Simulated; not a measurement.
# Al8ZrCr4, PBE: a self-consistent calculation at fixed positions

Program: an electronic-structure code (development build), plane waves with its own PAW datasets. The cell is a known structure type with other elements put in, then strained and with its atoms displaced. It was generated, and needn't be a real material.

## Input

Lengths are in Å, energies in eV and positions fractional. Keys for the starting density, mixing and convergence are left out.

```yaml
crystal:
  lattice:
    - [0.010255, -0.058136, 5.128843]
    - [4.459958, -4.411061, 2.624063]
    - [4.550196, 4.511555, -2.606176]
  atoms:
    - { symbol: Al, position: [0.961268, 0.316088, 0.334636] }
    - { symbol: Al, position: [0.358931, 0.650293, 0.34044] }
    - { symbol: Al, position: [0.96392, 0.674504, 0.656098] }
    - { symbol: Al, position: [0.712421, 0.306331, 0.687187] }
    - { symbol: Zr, position: [0.012245, 0.020689, 0.990502] }
    - { symbol: Al, position: [0.440597, 0.824843, 0.738857] }
    - { symbol: Al, position: [0.24132, 0.187448, 0.749166] }
    - { symbol: Al, position: [0.540776, 0.178113, 0.218269] }
    - { symbol: Al, position: [0.737807, 0.812138, 0.230096] }
    - { symbol: Cr, position: [0.475017, 0.998101, 0.512746] }
    - { symbol: Cr, position: [0.561616, 0.476458, 0.004015] }
    - { symbol: Cr, position: [0.993915, 0.999346, 0.487679] }
    - { symbol: Cr, position: [0.027552, 0.537216, 0.010249] }
kpoints:
  mp_grid: { grid: [4, 3, 3], shift: [0.0, 0.0, 0.0] }
magnetization:
  spin_polarized: false
scf:
  occupations: { method: fermi_dirac }
  lower_state_search: "off"
hamiltonian:
  pseudopotentials: { kind: paw }
  xc: pbe
basis:
  ecutwfc: 420
```

## Result

- Free energy: -21992.6477 eV per cell, -1691.7421 eV per atom (its zero depends on the PAW datasets)
- Energy extrapolated to zero smearing: -21992.4705 eV per cell
- Valence electrons: 92
- k-points at the start of the run: 19
- Spin: not polarised

Electrons near each atom are the smooth valence density's integral over a sphere (radii in Å: Al 1.40, Zr 1.40, Cr 1.40). The spheres may overlap, only waves up to 11 Å⁻¹ are summed, and the values aren't ionic charges.

| Atom | Electrons |
|---|---|
| Al 1 | 2.37 |
| Al 2 | 2.16 |
| Al 3 | 2.17 |
| Al 4 | 2.34 |
| Zr 5 | 9.96 |
| Al 6 | 2.75 |
| Al 7 | 2.69 |
| Al 8 | 2.51 |
| Al 9 | 2.47 |
| Cr 10 | 13.90 |
| Cr 11 | 13.41 |
| Cr 12 | 14.15 |
| Cr 13 | 13.39 |

Long-wave Fourier components of the smooth valence density, as its integral over the cell times exp(-iG·r), in electrons:

| h k l | d, Å | Re | Im |
|---|---|---|---|
| 0 0 1 | 6.390 | 6.34 | -0.35 |
| 0 1 0 | 6.247 | 10.2 | -0.38 |
| 0 1 1 | 4.504 | -35.8 | 1.18 |
| 1 1 -1 | 4.483 | 5.35 | 3.45 |
| 1 1 0 | 4.465 | 7.65 | -2.20 |
| 1 0 -1 | 4.448 | 6.01 | 4.26 |
| 0 1 -1 | 4.431 | -36.3 | -2.50 |
| 1 0 0 | 4.395 | 7.99 | 1.18 |
| 0 0 2 | 3.195 | 41.0 | -1.58 |
| 1 0 -2 | 3.189 | 7.08 | -3.10 |
| 1 1 -2 | 3.189 | 6.39 | -5.86 |
| 1 1 1 | 3.169 | 7.54 | 0.81 |
| 1 2 0 | 3.165 | 2.76 | -8.80 |
| 1 2 -1 | 3.159 | 2.83 | -4.35 |

This state isn't known to be the ground state.
